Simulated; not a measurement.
# Fe2Br6Rb2, PBE: a self-consistent calculation at fixed positions

Program: an electronic-structure code (development build), plane waves with its own PAW datasets. The cell is a known structure type with other elements put in, at an estimated volume. It was generated, and needn't be a real material.

## Input

Lengths are in Å, energies in eV and positions fractional. Keys for the starting density, mixing and convergence are left out.

```yaml
crystal:
  lattice:
    - [0.0, 5.46157185, 5.46157185]
    - [5.46157185, 0.0, 5.46157185]
    - [5.46157185, 5.46157185, 0.0]
  atoms:
    - { symbol: Fe, position: [0.0, 0.0, 0.0], spin: 4.0 }
    - { symbol: Fe, position: [0.5, 0.5, 0.5], spin: -4.0 }
    - { symbol: Br, position: [0.75, 0.25, 0.25] }
    - { symbol: Br, position: [0.25, 0.75, 0.75] }
    - { symbol: Br, position: [0.25, 0.75, 0.25] }
    - { symbol: Br, position: [0.75, 0.25, 0.75] }
    - { symbol: Br, position: [0.25, 0.25, 0.75] }
    - { symbol: Br, position: [0.75, 0.75, 0.25] }
    - { symbol: Rb, position: [0.25, 0.25, 0.25] }
    - { symbol: Rb, position: [0.75, 0.75, 0.75] }
kpoints:
  mp_grid: { grid: [3, 3, 3], shift: [0.0, 0.0, 0.0] }
magnetization:
  spin_polarized: true
scf:
  occupations: { method: fermi_dirac }
hamiltonian:
  pseudopotentials: { kind: paw }
  xc: pbe
basis:
  ecutwfc: 420
```

## Result

- Free energy: -32203.9038 eV per cell, -3220.3904 eV per atom (its zero depends on the PAW datasets)
- Energy extrapolated to zero smearing: -32203.7644 eV per cell
- Valence electrons: 92
- k-points at the start of the run: 14 (the crystal's symmetry wasn't imposed)
- Spin: collinear
- Total spin moment of the cell: about 0.0 μB

Electrons near each atom are the smooth valence density's integral over a sphere (radii in Å: Fe 1.40, Br 1.40, Rb 1.40). The spheres may overlap, only waves up to 11 Å⁻¹ are summed, and the values aren't ionic charges. The spin moments are the program's own, from other spheres that don't overlap.

| Atom | Electrons | Spin moment, μB |
|---|---|---|
| Fe 1 | 14.83 | 3.43 |
| Fe 2 | 14.83 | -3.43 |
| Br 3 | 6.07 | 0.00 |
| Br 4 | 6.07 | 0.00 |
| Br 5 | 6.06 | 0.00 |
| Br 6 | 6.06 | 0.00 |
| Br 7 | 6.06 | 0.00 |
| Br 8 | 6.06 | 0.00 |
| Rb 9 | 7.42 | 0.00 |
| Rb 10 | 7.42 | 0.00 |

Long-wave Fourier components of the smooth valence density, as the integral over the cell of the density times exp(-iG·r), in electrons:

| h k l | d, Å | Re | Im |
|---|---|---|---|
| 0 1 1 | 5.462 | 25.4 | 0.00 |
| 1 0 1 | 5.462 | 25.4 | 0.00 |
| 1 1 0 | 5.462 | 25.4 | 0.00 |
| 0 1 -1 | 3.862 | 27.7 | 0.00 |
| 1 0 -1 | 3.862 | 27.6 | 0.00 |
| 1 1 2 | 3.862 | 27.6 | 0.00 |
| 1 2 1 | 3.862 | 27.7 | 0.00 |
| 1 -1 0 | 3.862 | 27.7 | 0.00 |
| 2 1 1 | 3.862 | 27.7 | 0.00 |
| 0 0 2 | 3.153 | -4.48 | 0.00 |
| 0 2 0 | 3.153 | -4.46 | 0.00 |
| 2 0 0 | 3.153 | -4.48 | 0.00 |
| 2 2 2 | 3.153 | -4.48 | 0.00 |
| 0 2 2 | 2.731 | 42.7 | 0.00 |

This state isn't known to be the ground state.
